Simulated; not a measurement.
# Ni4Ho2Si4, PBE: a self-consistent calculation at fixed positions

Program: an electronic-structure code (development build), plane waves with its own PAW datasets. The cell is disordered. It was generated, and needn't be a real material.

## Input

Lengths are in Å, energies in eV and positions fractional. Keys for the starting density, mixing and convergence are left out.

```yaml
crystal:
  lattice:
    - [5.680931, 0.089778, 0.473463]
    - [-0.334246, 6.140584, 1.641806]
    - [1.275359, -0.167, 4.834889]
  atoms:
    - { symbol: Ni, position: [0.121967, 0.845785, 0.727421] }
    - { symbol: Ni, position: [0.728178, 0.727187, 0.704724] }
    - { symbol: Ni, position: [0.538162, 0.926515, 0.377882] }
    - { symbol: Ni, position: [0.868597, 0.311365, 0.377374] }
    - { symbol: Ho, position: [0.23035, 0.650234, 0.230698] }
    - { symbol: Ho, position: [0.459494, 0.124249, 0.858647] }
    - { symbol: Si, position: [0.95218, 0.431303, 0.804575] }
    - { symbol: Si, position: [0.374096, 0.543536, 0.70055] }
    - { symbol: Si, position: [0.955395, 0.037858, 0.12434] }
    - { symbol: Si, position: [0.765927, 0.645847, 0.166736] }
kpoints:
  mp_grid: { grid: [4, 3, 4], shift: [0.0, 0.5, 0.0] }
magnetization:
  spin_polarized: false
scf:
  occupations: { method: fermi_dirac }
  lower_state_search: "off"
hamiltonian:
  pseudopotentials: { kind: paw }
  xc: pbe
basis:
  ecutwfc: 420
```

## Result

- Free energy: -48537.4950 eV per cell, -4853.7495 eV per atom (its zero depends on the PAW datasets)
- Energy extrapolated to zero smearing: -48536.7939 eV per cell
- Valence electrons: 130
- k-points at the start of the run: 26
- Spin: not polarised

Electrons near each atom are the smooth valence density's integral over a sphere (radii in Å: Ni 1.38, Ho 1.40, Si 1.40). The spheres may overlap, only waves up to 11 Å⁻¹ are summed, and the values aren't ionic charges.

| Atom | Electrons |
|---|---|
| Ni 1 | 17.78 |
| Ni 2 | 17.87 |
| Ni 3 | 17.84 |
| Ni 4 | 17.64 |
| Ho 5 | 19.23 |
| Ho 6 | 19.03 |
| Si 7 | 3.47 |
| Si 8 | 3.67 |
| Si 9 | 3.45 |
| Si 10 | 3.60 |

Long-wave Fourier components of the smooth valence density, as the integral over the cell of the density times exp(-iG·r), in electrons:

| h k l | d, Å | Re | Im |
|---|---|---|---|
| 0 1 0 | 6.206 | 13.6 | 25.6 |
| 1 0 0 | 5.352 | -6.78 | 0.76 |
| 0 0 1 | 4.599 | -13.8 | 5.90 |
| 1 0 1 | 4.295 | -8.22 | -19.5 |
| 1 -1 0 | 4.248 | -33.8 | -4.37 |
| 0 1 1 | 4.163 | -8.55 | 9.08 |
| 1 1 0 | 3.883 | -9.55 | -0.70 |
| 1 1 1 | 3.777 | -6.35 | 2.90 |
| 0 1 -1 | 3.356 | 9.65 | -20.3 |
| 1 -1 1 | 3.329 | 47.2 | 17.3 |
| 0 2 0 | 3.103 | -21.5 | 1.11 |
| 1 0 -1 | 3.013 | -1.26 | -12.8 |
| 1 -1 -1 | 2.947 | -28.9 | -46.0 |
| 0 2 1 | 2.886 | 7.02 | -36.1 |

This state isn't known to be the ground state. Spin polarisation was switched off, and a magnetic state may lie much lower.
